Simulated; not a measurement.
# LiI2OsO6, revPBE: a self-consistent calculation at fixed positions

Program: an electronic-structure code (development build), plane waves with its own PAW datasets. The cell is a known structure type with other elements put in, then strained and with its atoms displaced. It was generated, and needn't be a real material.

## Input

Lengths are in Å, energies in eV and positions fractional. Keys for the starting density, mixing and convergence are left out.

```yaml
crystal:
  lattice:
    - [0.011912, 4.12214, 4.137349]
    - [4.135362, -0.013673, 4.162934]
    - [4.139662, 4.152025, -0.017973]
  atoms:
    - { symbol: Li, position: [0.510813, 0.510543, 0.514283] }
    - { symbol: I, position: [0.234983, 0.239712, 0.253071] }
    - { symbol: I, position: [0.74723, 0.765958, 0.73742] }
    - { symbol: Os, position: [0.009497, 0.020341, 0.97396] }
    - { symbol: O, position: [0.782594, 0.19428, 0.239592] }
    - { symbol: O, position: [0.237447, 0.788318, 0.217958] }
    - { symbol: O, position: [0.229184, 0.788537, 0.729631] }
    - { symbol: O, position: [0.779217, 0.245744, 0.745825] }
    - { symbol: O, position: [0.261439, 0.220082, 0.762134] }
    - { symbol: O, position: [0.751971, 0.777668, 0.248193] }
kpoints:
  mp_grid: { grid: [4, 4, 4], shift: [0.0, 0.5, 0.0] }
magnetization:
  spin_polarized: false
scf:
  occupations: { method: methfessel_paxton, width: 0.2081 }
  lower_state_search: "off"
hamiltonian:
  pseudopotentials: { kind: paw }
  xc: revpbe
basis:
  ecutwfc: 420
```

## Result

- Free energy: -30038.6825 eV per cell, -3003.8683 eV per atom (its zero depends on the PAW datasets)
- Energy extrapolated to zero smearing: -30038.6804 eV per cell
- Valence electrons: 89
- k-points at the start of the run: 32
- Spin: not polarised

Electrons near each atom are the smooth valence density's integral over a sphere (radii in Å: Li 1.40, I 1.40, Os 1.40, O 0.95). The spheres may overlap, only waves up to 11 Å⁻¹ are summed, and the values aren't ionic charges.

| Atom | Electrons |
|---|---|
| Li 1 | 2.92 |
| I 2 | 14.73 |
| I 3 | 14.71 |
| Os 4 | 15.73 |
| O 5 | 5.59 |
| O 6 | 5.50 |
| O 7 | 5.52 |
| O 8 | 5.56 |
| O 9 | 5.56 |
| O 10 | 5.45 |

Long-wave Fourier components of the smooth valence density, as its integral over the cell times exp(-iG·r), in electrons:

| h k l | d, Å | Re | Im |
|---|---|---|---|
| 0 0 1 | 4.806 | 9.52 | 2.20 |
| 0 1 0 | 4.799 | 18.5 | -1.40 |
| 1 1 1 | 4.779 | 11.1 | 0.11 |
| 1 0 0 | 4.760 | 13.7 | -0.65 |
| 1 1 0 | 4.159 | -1.26 | -4.46 |
| 1 0 1 | 4.144 | -1.17 | -2.06 |
| 0 1 1 | 4.131 | -0.79 | -1.92 |
| 0 1 -1 | 2.951 | 21.1 | -2.22 |
| 1 2 1 | 2.934 | 21.9 | -3.05 |
| 1 1 2 | 2.932 | 21.3 | -0.74 |
| 1 0 -1 | 2.928 | 21.0 | -1.55 |
| 2 1 1 | 2.920 | 21.1 | 3.55 |
| 1 -1 0 | 2.920 | 22.2 | 1.87 |
| 1 2 0 | 2.513 | 3.47 | -1.91 |

This state isn't known to be the ground state.
